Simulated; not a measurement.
# Ge2Gd2Au2, PBE: a self-consistent calculation at fixed positions

Program: an electronic-structure code (development build), plane waves with its own PAW datasets. The cell is a known structure type with other elements put in, at an estimated volume. It was generated, and needn't be a real material.

## Input

Lengths are in Å, energies in eV and positions fractional. Keys for the starting density, mixing and convergence are left out.

```yaml
crystal:
  lattice:
    - [3.26834423, 3.26834423, 6.53668846]
    - [6.53668846, 3.26834423, 3.26834423]
    - [3.26834423, 6.53668846, 3.26834423]
  atoms:
    - { symbol: Ge, position: [0.0, 0.0, 0.0], spin: 0.0 }
    - { symbol: Ge, position: [0.5, 0.5, 0.5], spin: 0.0 }
    - { symbol: Gd, position: [0.25, 0.25, 0.25], spin: 7.0 }
    - { symbol: Gd, position: [0.75, 0.75, 0.75], spin: -7.0 }
    - { symbol: Au, position: [0.125, 0.125, 0.125], spin: 0.0 }
    - { symbol: Au, position: [0.625, 0.625, 0.625], spin: 0.0 }
kpoints:
  mp_grid: { grid: [5, 5, 5], shift: [0.0, 0.0, 0.0] }
magnetization:
  spin_polarized: true
scf:
  occupations: { method: fermi_dirac }
hamiltonian:
  pseudopotentials: { kind: paw }
  xc: pbe
basis:
  ecutwfc: 420
```

## Result

- Free energy: -53557.4162 eV per cell, -8926.2360 eV per atom (its zero depends on the PAW datasets)
- Energy extrapolated to zero smearing: -53557.3993 eV per cell
- Valence electrons: 102
- k-points at the start of the run: 19
- Spin: collinear
- Total spin moment of the cell: about 0.0 μB

Electrons near each atom are the smooth valence density's integral over a sphere (radii in Å: Ge 1.40, Gd 1.40, Au 1.40). The spheres may overlap, only waves up to 11 Å⁻¹ are summed, and the values aren't ionic charges. The spin moments are the program's own, from other spheres that don't overlap.

| Atom | Electrons | Spin moment, μB |
|---|---|---|
| Ge 1 | 12.73 | -0.01 |
| Ge 2 | 12.73 | 0.01 |
| Gd 3 | 15.85 | 6.94 |
| Gd 4 | 15.85 | -6.94 |
| Au 5 | 18.04 | 0.01 |
| Au 6 | 18.04 | -0.01 |

Long-wave Fourier components of the smooth valence density, as the integral over the cell of the density times exp(-iG·r), in electrons:

| h k l | d, Å | Re | Im |
|---|---|---|---|
| 2 2 2 | 3.774 | -2.92 | 27.8 |
| 1 1 0 | 3.774 | -2.91 | -27.8 |
| 0 1 1 | 3.774 | -2.91 | -27.8 |
| 1 0 1 | 3.774 | -2.91 | -27.8 |
| 1 1 2 | 3.268 | 17.5 | 0.00 |
| 1 2 1 | 3.268 | 17.5 | 0.00 |
| 2 1 1 | 3.268 | 17.5 | 0.00 |
| 2 3 3 | 2.311 | 49.5 | 0.00 |
| 3 2 3 | 2.311 | 49.5 | 0.00 |
| 0 1 -1 | 2.311 | 49.5 | 0.00 |
| 1 0 -1 | 2.311 | 49.5 | 0.00 |
| 3 3 2 | 2.311 | 49.5 | 0.00 |
| 1 -1 0 | 2.311 | 49.5 | 0.00 |
| 4 3 3 | 1.971 | 1.60 | -13.5 |

This state isn't known to be the ground state.
